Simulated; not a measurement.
# O2LiCr, HSE06: a self-consistent calculation at fixed positions

Program: an electronic-structure code (development build), plane waves with its own PAW datasets. The cell is strained, with displaced atoms. It was generated, and needn't be a real material.

## Input

Lengths are in Å, energies in eV and positions fractional. Keys for the starting density, mixing and convergence are left out.

```yaml
crystal:
  lattice:
    - [2.938416, -0.027954, -0.012796]
    - [-1.493417, 2.575603, -0.002686]
    - [-0.005079, -1.725141, 4.63745]
  atoms:
    - { symbol: O, position: [0.243566, 0.497643, 0.734777], spin: 0.0 }
    - { symbol: O, position: [0.750766, 0.514082, 0.270638], spin: 0.0 }
    - { symbol: Li, position: [0.00557, 0.003476, 0.001618], spin: 0.0 }
    - { symbol: Cr, position: [0.502328, 0.994345, 0.496306], spin: 3.0 }
kpoints:
  mp_grid: { grid: [4, 5, 2], shift: [0, 0, 0] }
magnetization:
  spin_polarized: true
scf:
  occupations: { method: fermi_dirac }
hamiltonian:
  pseudopotentials: { kind: paw }
  xc: hse06
basis:
  ecutwfc: 420
```

## Result

The hybrid ran on the mesh above. Its free energy and density were then corrected to a 7×7×4 mesh, by adding the change that a PBE run showed between the two meshes.

- Free energy: -4720.0308 eV per cell, -1180.0077 eV per atom (its zero depends on the PAW datasets)
- Valence electrons: 29
- k-points at the start of the run: 22
- Spin: collinear
- Total spin moment of the cell: about 3.0 μB

Electrons near each atom are the smooth valence density's integral over a sphere (radii in Å: O 0.95, Li 1.40, Cr 1.40). The spheres may overlap, only waves up to 11 Å⁻¹ are summed, and the values aren't ionic charges. The spin moments are the program's own, from other spheres that don't overlap.

| Atom | Electrons | Spin moment, μB |
|---|---|---|
| O 1 | 5.78 | 0.02 |
| O 2 | 5.80 | 0.02 |
| Li 3 | 3.44 | 0.00 |
| Cr 4 | 14.01 | 2.47 |

Long-wave Fourier components of the smooth valence density, as the integral over the cell of the density times exp(-iG·r), in electrons:

| h k l | d, Å | Re | Im |
|---|---|---|---|
| 0 0 1 | 4.631 | -10.3 | -0.26 |
| 1 -1 0 | 2.529 | -6.27 | 0.40 |
| 0 1 -1 | 2.522 | -6.01 | -0.13 |
| 1 0 0 | 2.482 | -6.23 | 0.06 |
| 1 -1 1 | 2.407 | 1.98 | -0.55 |
| 0 1 0 | 2.397 | 1.96 | 0.53 |
| 1 0 -1 | 2.384 | 1.98 | -0.61 |
| 0 0 2 | 2.316 | 2.20 | 0.57 |
| 1 -1 -1 | 2.070 | 14.7 | -0.06 |
| 0 1 -2 | 2.069 | 14.7 | -0.10 |
| 1 0 1 | 2.033 | 14.4 | 0.00 |
| 1 -1 2 | 1.883 | -3.67 | 0.00 |
| 1 0 -2 | 1.881 | -3.62 | 0.41 |
| 0 1 1 | 1.876 | -3.82 | -0.46 |

This state isn't known to be the ground state. The atoms' spin moments are those before the correction to the finer mesh. A hybrid can settle in a wrong state on a partly filled d or f shell, so these values are doubtful.
